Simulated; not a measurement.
# H2, PBE: a self-consistent calculation at fixed positions

Program: an electronic-structure code (development build), plane waves with its own PAW datasets. The system is an isolated atom, molecule or cluster in a periodic box.

## Input

Lengths are in Å, energies in eV and positions fractional. Keys for the starting density, mixing and convergence are left out.

```yaml
crystal:
  lattice:
    - [6.978384, 0.0, 0.0]
    - [0.0, 8.660615, 0.0]
    - [0.0, 0.0, 6.398831]
  atoms:
    - { symbol: H, position: [0.480006, 0.304481, 0.699962] }
    - { symbol: H, position: [0.485592, 0.286516, 0.61069] }
kpoints:
  mp_grid: { grid: [1, 1, 1], shift: [0.0, 0.0, 0.0] }
magnetization:
  spin_polarized: false
scf:
  occupations: { method: fermi_dirac }
  lower_state_search: "off"
hamiltonian:
  pseudopotentials: { kind: paw }
  xc: pbe
basis:
  ecutwfc: 420
```

## Result

- Free energy: -31.1358 eV per cell, -15.5679 eV per atom (its zero depends on the PAW datasets)
- Energy extrapolated to zero smearing: -31.1358 eV per cell
- Valence electrons: 2
- k-points at the start of the run: 1
- Spin: not polarised

Electrons near each atom are the smooth valence density's integral over a sphere (radii in Å: H 0.66). The spheres may overlap, only waves up to 11 Å⁻¹ are summed, and the values aren't ionic charges.

| Atom | Electrons |
|---|---|
| H 1 | 0.95 |
| H 2 | 0.95 |

Long-wave Fourier components of the smooth valence density, as its integral over the cell times exp(-iG·r), in electrons:

| h k l | d, Å | Re | Im |
|---|---|---|---|
| 0 1 0 | 8.661 | -0.54 | -1.82 |
| 1 0 0 | 6.978 | -1.84 | -0.20 |
| 0 0 1 | 6.399 | -1.00 | 1.48 |
| 1 1 0 | 5.434 | 0.31 | 1.73 |
| 1 -1 0 | 5.434 | 0.68 | -1.62 |
| 0 1 1 | 5.146 | 1.60 | 0.51 |
| 0 1 -1 | 5.146 | -1.09 | 1.32 |
| 1 0 1 | 4.716 | 1.07 | -1.27 |
| 1 0 -1 | 4.716 | 0.77 | 1.46 |
| 0 2 0 | 4.330 | -1.38 | 0.89 |
| 1 1 1 | 4.142 | -1.44 | -0.64 |
| 1 1 -1 | 4.142 | 1.14 | -1.11 |
| 1 -1 1 | 4.142 | 0.88 | 1.34 |
| 1 -1 -1 | 4.142 | -1.53 | 0.31 |

This state isn't known to be the ground state.
